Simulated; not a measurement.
# Sm2O2, r2SCAN: a self-consistent calculation at fixed positions

Program: an electronic-structure code (development build), plane waves with its own PAW datasets. The cell is a known structure type with other elements put in, at an estimated volume. It was generated, and needn't be a real material.

## Input

Lengths are in Å, energies in eV and positions fractional. Keys for the starting density, mixing and convergence are left out.

```yaml
crystal:
  lattice:
    - [2.55423611, 2.55423611, 0.0]
    - [-2.55423611, 2.55423611, 0.0]
    - [0.0, 0.0, 5.10847222]
  atoms:
    - { symbol: Sm, position: [0.0, 0.0, 0.0], spin: 6.0 }
    - { symbol: Sm, position: [0.5, 0.5, 0.5], spin: 6.0 }
    - { symbol: O, position: [0.0, 0.0, 0.5] }
    - { symbol: O, position: [0.5, 0.5, 0.0] }
kpoints:
  mp_grid: { grid: [5, 5, 4], shift: [0.5, 0.5, 0.5] }
magnetization:
  spin_polarized: true
scf:
  occupations: { method: fermi_dirac, width: 0.0339 }
hamiltonian:
  pseudopotentials: { kind: paw }
  xc: r2scan
basis:
  ecutwfc: 500
```

## Result

- Free energy: -17660.6173 eV per cell, -4415.1543 eV per atom (its zero depends on the PAW datasets)
- Energy extrapolated to zero smearing: -17660.6080 eV per cell
- Valence electrons: 44
- k-points at the start of the run: 50 (the crystal's symmetry wasn't imposed)
- Spin: collinear
- Total spin moment of the cell: about 11.8 μB

Electrons near each atom are the smooth valence density's integral over a sphere (radii in Å: Sm 1.40, O 0.95). The spheres may overlap, only waves up to 11 Å⁻¹ are summed, and the values aren't ionic charges. The spin moments are the program's own, from other spheres that don't overlap.

| Atom | Electrons | Spin moment, μB |
|---|---|---|
| Sm 1 | 13.83 | 5.58 |
| Sm 2 | 13.83 | 5.58 |
| O 3 | 5.66 | -0.08 |
| O 4 | 5.66 | -0.08 |

Long-wave Fourier components of the smooth valence density, as its integral over the cell times exp(-iG·r), in electrons:

| h k l | d, Å | Re | Im |
|---|---|---|---|
| 0 1 1 | 2.949 | 8.31 | 0.00 |
| 0 1 -1 | 2.949 | 8.31 | 0.00 |
| 1 0 1 | 2.949 | 8.31 | 0.00 |
| 1 0 -1 | 2.949 | 8.31 | 0.00 |
| 0 0 2 | 2.554 | 23.0 | 0.00 |
| 1 1 0 | 2.554 | 23.0 | 0.00 |
| 1 -1 0 | 2.554 | 23.0 | 0.00 |
| 0 2 0 | 1.806 | 13.6 | 0.00 |
| 1 1 2 | 1.806 | 13.6 | 0.00 |
| 1 1 -2 | 1.806 | 13.6 | 0.00 |
| 1 -1 2 | 1.806 | 13.6 | 0.00 |
| 1 -1 -2 | 1.806 | 13.6 | 0.00 |
| 2 0 0 | 1.806 | 13.6 | 0.00 |
| 0 2 1 | 1.703 | 0.05 | 0.00 |

This state isn't known to be the ground state. An open f shell has many self-consistent states, and a run often ends in a higher one.
